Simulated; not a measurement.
# Ba2WNiO6, a composed functional: a self-consistent calculation at fixed positions

Program: an electronic-structure code (development build), plane waves with its own PAW datasets. The cell is disordered. It was generated, and needn't be a real material.

## Input

Lengths are in Å, energies in eV and positions fractional. Keys for the starting density, mixing and convergence are left out.

```yaml
crystal:
  lattice:
    - [4.666489, 0.073557, 0.724028]
    - [-0.10853, 5.011417, 1.06254]
    - [-0.099399, -0.076221, 6.323048]
  atoms:
    - { symbol: Ba, position: [0.948871, 0.414444, 0.667766] }
    - { symbol: Ba, position: [0.609013, 0.274978, 0.238508] }
    - { symbol: W, position: [0.312669, 0.735161, 0.922117] }
    - { symbol: Ni, position: [0.476052, 0.722453, 0.472678] }
    - { symbol: O, position: [0.679335, 0.012252, 0.921898] }
    - { symbol: O, position: [0.154433, 0.973131, 0.370916] }
    - { symbol: O, position: [0.822243, 0.706108, 0.980112] }
    - { symbol: O, position: [0.425809, 0.249725, 0.841633] }
    - { symbol: O, position: [0.091803, 0.508999, 0.246674] }
    - { symbol: O, position: [0.382044, 0.088885, 0.638451] }
kpoints:
  mp_grid: { grid: [4, 4, 3], shift: [0.0, 0.5, 0.0] }
magnetization:
  spin_polarized: false
scf:
  occupations: { method: fermi_dirac, width: 0.0374 }
  lower_state_search: "off"
hamiltonian:
  pseudopotentials: { kind: paw }
  xc: { exchange: { rpw86: 0.89, rpbe: 0.11 }, correlation: pbe }
basis:
  ecutwfc: 420
```

## Result

- Free energy: -31742.0985 eV per cell, -3174.2099 eV per atom (its zero depends on the PAW datasets)
- Energy extrapolated to zero smearing: -31742.0737 eV per cell
- Valence electrons: 88
- k-points at the start of the run: 24
- Spin: not polarised

Electrons near each atom are the smooth valence density's integral over a sphere (radii in Å: Ba 1.40, W 1.40, Ni 1.38, O 0.95). The spheres may overlap, only waves up to 11 Å⁻¹ are summed, and the values aren't ionic charges.

| Atom | Electrons |
|---|---|
| Ba 1 | 7.48 |
| Ba 2 | 7.50 |
| W 3 | 11.90 |
| Ni 4 | 17.35 |
| O 5 | 5.55 |
| O 6 | 5.43 |
| O 7 | 5.55 |
| O 8 | 5.53 |
| O 9 | 5.53 |
| O 10 | 5.51 |

Long-wave Fourier components of the smooth valence density, as its integral over the cell times exp(-iG·r), in electrons:

| h k l | d, Å | Re | Im |
|---|---|---|---|
| 0 0 1 | 6.145 | -3.26 | 4.08 |
| 0 1 0 | 5.025 | -2.01 | 14.5 |
| 1 0 0 | 4.678 | -19.4 | -9.93 |
| 0 1 1 | 4.323 | 2.51 | 1.20 |
| 1 0 1 | 3.991 | 8.57 | 1.92 |
| 0 1 -1 | 3.565 | -1.97 | -7.07 |
| 1 0 -1 | 3.501 | 6.42 | 11.7 |
| 1 -1 0 | 3.425 | -13.3 | 5.64 |
| 1 1 0 | 3.422 | -0.77 | -8.39 |
| 1 1 1 | 3.336 | -3.08 | 15.1 |
| 0 0 2 | 3.072 | 10.9 | 15.7 |
| 1 -1 -1 | 3.035 | -3.87 | -5.66 |
| 1 -1 1 | 2.950 | -1.12 | -8.70 |
| 0 1 2 | 2.882 | -7.44 | 30.8 |

This state isn't known to be the ground state.
